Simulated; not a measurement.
# Ga2Na2P4K4, r2SCAN: a self-consistent calculation at fixed positions

Program: an electronic-structure code (development build), plane waves with its own PAW datasets. The cell is strained, with displaced atoms. It was generated, and needn't be a real material.

## Input

Lengths are in Å, energies in eV and positions fractional. Keys for the starting density, mixing and convergence are left out.

```yaml
crystal:
  lattice:
    - [0.086142, -0.027936, 6.456828]
    - [6.678089, 0.02316, 0.088995]
    - [3.321348, 7.401015, -3.215536]
  atoms:
    - { symbol: Ga, position: [0.766233, 0.493839, 0.995666] }
    - { symbol: Ga, position: [0.246808, 0.498251, 0.042277] }
    - { symbol: Na, position: [0.316121, 0.016244, 0.025867] }
    - { symbol: Na, position: [0.765957, 0.951958, 0.0397] }
    - { symbol: P, position: [0.573559, 0.569375, 0.1778] }
    - { symbol: P, position: [0.407962, 0.43171, 0.799345] }
    - { symbol: P, position: [0.896583, 0.826306, 0.767553] }
    - { symbol: P, position: [0.130678, 0.211275, 0.166924] }
    - { symbol: K, position: [0.865331, 0.38022, 0.690076] }
    - { symbol: K, position: [0.210851, 0.583405, 0.356048] }
    - { symbol: K, position: [0.645407, 0.021825, 0.357394] }
    - { symbol: K, position: [0.349039, 0.931351, 0.657888] }
kpoints:
  mp_grid: { grid: [3, 3, 3], shift: [0.0, 0.0, 0.5] }
magnetization:
  spin_polarized: false
scf:
  occupations: { method: fermi_dirac, width: 0.0461 }
  lower_state_search: "off"
hamiltonian:
  pseudopotentials: { kind: paw }
  xc: r2scan
basis:
  ecutwfc: 500
```

## Result

- Free energy: -19768.9676 eV per cell, -1647.4140 eV per atom (its zero depends on the PAW datasets)
- Energy extrapolated to zero smearing: -19768.9676 eV per cell
- Valence electrons: 100
- k-points at the start of the run: 14
- Spin: not polarised

Electrons near each atom are the smooth valence density's integral over a sphere (radii in Å: Ga 1.40, Na 1.40, P 1.39, K 1.40). The spheres may overlap, only waves up to 11 Å⁻¹ are summed, and the values aren't ionic charges.

| Atom | Electrons |
|---|---|
| Ga 1 | 11.94 |
| Ga 2 | 12.40 |
| Na 3 | 8.37 |
| Na 4 | 8.27 |
| P 5 | 4.62 |
| P 6 | 4.36 |
| P 7 | 4.29 |
| P 8 | 4.71 |
| K 9 | 7.84 |
| K 10 | 7.84 |
| K 11 | 7.87 |
| K 12 | 7.86 |

Long-wave Fourier components of the smooth valence density, as the integral over the cell of the density times exp(-iG·r), in electrons:

| h k l | d, Å | Re | Im |
|---|---|---|---|
| 0 0 1 | 7.375 | 29.0 | -3.58 |
| 0 1 1 | 6.098 | -11.0 | -1.62 |
| 0 1 0 | 6.066 | -9.81 | 1.35 |
| 1 0 -1 | 5.933 | 5.41 | -2.49 |
| 1 0 0 | 5.895 | -4.29 | -2.11 |
| 1 1 0 | 4.704 | -7.39 | 0.51 |
| 1 -1 -1 | 4.580 | -1.98 | -0.25 |
| 0 1 2 | 3.972 | -6.00 | -0.68 |
| 1 1 -1 | 3.968 | -17.8 | -4.29 |
| 1 1 1 | 3.963 | 9.58 | -0.18 |
| 0 1 -1 | 3.946 | -10.5 | -1.42 |
| 1 0 -2 | 3.928 | 3.51 | 1.94 |
| 1 -1 -2 | 3.910 | 3.13 | 0.09 |
| 1 0 1 | 3.895 | -3.87 | 5.05 |

This state isn't known to be the ground state.
